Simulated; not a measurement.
# O4B, PBE: a self-consistent calculation at fixed positions

Program: an electronic-structure code (development build), plane waves with its own PAW datasets. The cell is a crystal's, with a point defect. It was generated, and needn't be a real material.

## Input

Lengths are in Å, energies in eV and positions fractional. Keys for the starting density, mixing and convergence are left out.

```yaml
crystal:
  lattice:
    - [-0.118839, 4.417671, 0.047681]
    - [4.325178, -0.118839, 0.086051]
    - [2.037521, 2.11304, -3.340854]
  atoms:
    - { symbol: O, position: [0.361498, 0.26786, 0.766155] }
    - { symbol: O, position: [0.716482, 0.13096, 0.249504] }
    - { symbol: O, position: [0.846434, 0.967293, 0.712434] }
    - { symbol: O, position: [0.02513, 0.602436, 0.229049] }
    - { symbol: B, position: [0.754171, 0.245202, 0.539001] }
kpoints:
  mp_grid: { grid: [5, 5, 5], shift: [0.0, 0.5, 0.0] }
magnetization:
  spin_polarized: false
scf:
  occupations: { method: fermi_dirac }
  lower_state_search: "off"
hamiltonian:
  pseudopotentials: { kind: paw }
  xc: pbe
basis:
  ecutwfc: 420
```

## Result

- Free energy: -2413.3926 eV per cell, -482.6785 eV per atom (its zero depends on the PAW datasets)
- Energy extrapolated to zero smearing: -2413.2439 eV per cell
- Valence electrons: 27
- k-points at the start of the run: 63
- Spin: not polarised

Electrons near each atom are the smooth valence density's integral over a sphere (radii in Å: O 0.95, B 1.15). The spheres may overlap, only waves up to 11 Å⁻¹ are summed, and the values aren't ionic charges.

| Atom | Electrons |
|---|---|
| O 1 | 5.29 |
| O 2 | 5.23 |
| O 3 | 5.55 |
| O 4 | 5.37 |
| B 5 | 4.85 |

Long-wave Fourier components of the smooth valence density, as its integral over the cell times exp(-iG·r), in electrons:

| h k l | d, Å | Re | Im |
|---|---|---|---|
| 1 0 0 | 3.742 | 3.48 | 5.74 |
| 0 1 0 | 3.715 | 3.64 | -5.89 |
| 1 0 1 | 3.664 | 2.94 | -6.91 |
| 0 1 1 | 3.582 | 1.76 | 5.72 |
| 0 0 1 | 3.405 | -1.36 | 0.30 |
| 1 -1 0 | 3.174 | -2.05 | 0.89 |
| 1 1 1 | 3.004 | -2.72 | -0.69 |
| 1 -1 1 | 2.337 | -0.29 | 10.2 |
| 1 -1 -1 | 2.307 | 0.30 | -12.0 |
| 1 1 0 | 2.303 | -0.71 | 10.9 |
| 2 0 1 | 2.206 | -7.23 | -2.55 |
| 1 1 2 | 2.206 | 3.58 | -10.8 |
| 0 2 1 | 2.159 | -8.39 | -1.61 |
| 0 1 -1 | 2.043 | -3.12 | -2.54 |

This state isn't known to be the ground state.
